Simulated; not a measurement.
# Rh2Pd4, PBE with spin-orbit coupling: a self-consistent calculation at fixed positions

Program: an electronic-structure code (development build), plane waves with its own PAW datasets. The cell is a known structure type with other elements put in, at an estimated volume. It was generated, and needn't be a real material.

## Input

Lengths are in Å, energies in eV and positions fractional. Keys for the starting density, mixing and convergence are left out.

```yaml
crystal:
  lattice:
    - [5.07425714, 0.0, 0.0]
    - [0.0, 5.07425714, 0.0]
    - [0.0, 0.0, 3.55764585]
  atoms:
    - { symbol: Rh, position: [0.0, 0.0, 0.0], spin: 1, spin_axis: [0.0, 0.0, 1.0] }
    - { symbol: Rh, position: [0.5, 0.5, 0.5], spin: 1, spin_axis: [0.0, 0.0, 1.0] }
    - { symbol: Pd, position: [0.3077, 0.3077, 0.0], spin: 1, spin_axis: [0.0, 0.0, 1.0] }
    - { symbol: Pd, position: [0.1923, 0.8077, 0.5], spin: 1, spin_axis: [0.0, 0.0, 1.0] }
    - { symbol: Pd, position: [0.6923, 0.6923, 0.0], spin: 1, spin_axis: [0.0, 0.0, 1.0] }
    - { symbol: Pd, position: [0.8077, 0.1923, 0.5], spin: 1, spin_axis: [0.0, 0.0, 1.0] }
kpoints:
  mp_grid: { grid: [4, 4, 5], shift: [0.5, 0.5, 0.5] }
magnetization:
  noncollinear: true
  spin_orbit: true
scf:
  occupations: { method: fermi_dirac }
hamiltonian:
  pseudopotentials: { kind: paw_fr }
  xc: pbe
basis:
  ecutwfc: 420
```

## Result

- Free energy: -40697.1566 eV per cell, -6782.8594 eV per atom (its zero depends on the PAW datasets)
- Energy extrapolated to zero smearing: -40697.0179 eV per cell
- Valence electrons: 106
- k-points at the start of the run: 9
- Spin: spinor wavefunctions, with every site's spin moment under 0.01 μB

Electrons near each atom are the smooth valence density's integral over a sphere (radii in Å: Rh 1.40, Pd 1.40). The spheres may overlap, only waves up to 11 Å⁻¹ are summed, and the values aren't ionic charges.

| Atom | Electrons |
|---|---|
| Rh 1 | 17.62 |
| Rh 2 | 17.62 |
| Pd 3 | 17.91 |
| Pd 4 | 17.91 |
| Pd 5 | 17.91 |
| Pd 6 | 17.91 |

Long-wave Fourier components of the smooth valence density, as its integral over the cell times exp(-iG·r), in electrons:

| h k l | d, Å | Re | Im |
|---|---|---|---|
| 1 1 0 | 3.588 | 30.8 | 0.00 |
| 1 -1 0 | 3.588 | 30.8 | 0.00 |
| 0 1 1 | 2.913 | 4.72 | 0.00 |
| 0 1 -1 | 2.913 | 4.72 | 0.00 |
| 1 0 1 | 2.913 | 4.72 | 0.00 |
| 1 0 -1 | 2.913 | 4.72 | 0.00 |
| 0 2 0 | 2.537 | -11.6 | 0.00 |
| 2 0 0 | 2.537 | -11.6 | 0.00 |
| 1 1 1 | 2.526 | -34.7 | 0.00 |
| 1 1 -1 | 2.526 | -34.7 | 0.00 |
| 1 -1 1 | 2.526 | 34.7 | 0.00 |
| 1 -1 -1 | 2.526 | 34.7 | 0.00 |
| 1 2 0 | 2.269 | 21.9 | 0.00 |
| 1 -2 0 | 2.269 | -21.9 | 0.00 |

This state isn't known to be the ground state.
